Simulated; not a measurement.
# Hg2La6, PBE: a self-consistent calculation at fixed positions

Program: an electronic-structure code (development build), plane waves with its own PAW datasets. The cell is a known structure type with other elements put in, at an estimated volume. It was generated, and needn't be a real material.

## Input

Lengths are in Å, energies in eV and positions fractional. Keys for the starting density, mixing and convergence are left out.

```yaml
crystal:
  lattice:
    - [6.501588, 0.0, 0.0]
    - [0.0, 6.501588, 0.0]
    - [0.0, 0.0, 6.501588]
  atoms:
    - { symbol: Hg, position: [0.0, 0.0, 0.0] }
    - { symbol: Hg, position: [0.5, 0.5, 0.5] }
    - { symbol: La, position: [0.25, 0.0, 0.5] }
    - { symbol: La, position: [0.5, 0.75, 0.0] }
    - { symbol: La, position: [0.75, 0.0, 0.5] }
    - { symbol: La, position: [0.5, 0.25, 0.0] }
    - { symbol: La, position: [0.0, 0.5, 0.75] }
    - { symbol: La, position: [0.0, 0.5, 0.25] }
kpoints:
  mp_grid: { grid: [3, 3, 3], shift: [0.0, 0.0, 0.0] }
magnetization:
  spin_polarized: false
scf:
  occupations: { method: tetrahedron }
  lower_state_search: "off"
hamiltonian:
  pseudopotentials: { kind: paw }
  xc: pbe
basis:
  ecutwfc: 420
```

## Result

- Free energy: -65128.7528 eV per cell, -8141.0941 eV per atom (its zero depends on the PAW datasets)
- Valence electrons: 106
- k-points at the start of the run: 4
- Spin: not polarised

Electrons near each atom are the smooth valence density's integral over a sphere (radii in Å: Hg 1.40, La 1.40). The spheres may overlap, only waves up to 11 Å⁻¹ are summed, and the values aren't ionic charges.

| Atom | Electrons |
|---|---|
| Hg 1 | 18.55 |
| Hg 2 | 18.55 |
| La 3 | 8.26 |
| La 4 | 8.26 |
| La 5 | 8.26 |
| La 6 | 8.26 |
| La 7 | 8.26 |
| La 8 | 8.26 |

Long-wave Fourier components of the smooth valence density, as its integral over the cell times exp(-iG·r), in electrons:

| h k l | d, Å | Re | Im |
|---|---|---|---|
| 0 1 1 | 4.597 | 18.7 | 0.00 |
| 0 1 -1 | 4.597 | 18.7 | 0.00 |
| 1 0 1 | 4.597 | 18.7 | 0.00 |
| 1 0 -1 | 4.597 | 18.7 | 0.00 |
| 1 1 0 | 4.597 | 18.7 | 0.00 |
| 1 -1 0 | 4.597 | 18.7 | 0.00 |
| 0 0 2 | 3.251 | 36.1 | 0.00 |
| 0 2 0 | 3.251 | 36.1 | 0.00 |
| 2 0 0 | 3.251 | 36.1 | 0.00 |
| 0 1 2 | 2.908 | 14.8 | 0.00 |
| 0 1 -2 | 2.908 | 14.8 | 0.00 |
| 0 2 1 | 2.908 | -14.8 | 0.00 |
| 0 2 -1 | 2.908 | -14.8 | 0.00 |
| 1 0 2 | 2.908 | -14.8 | 0.00 |

This state isn't known to be the ground state.
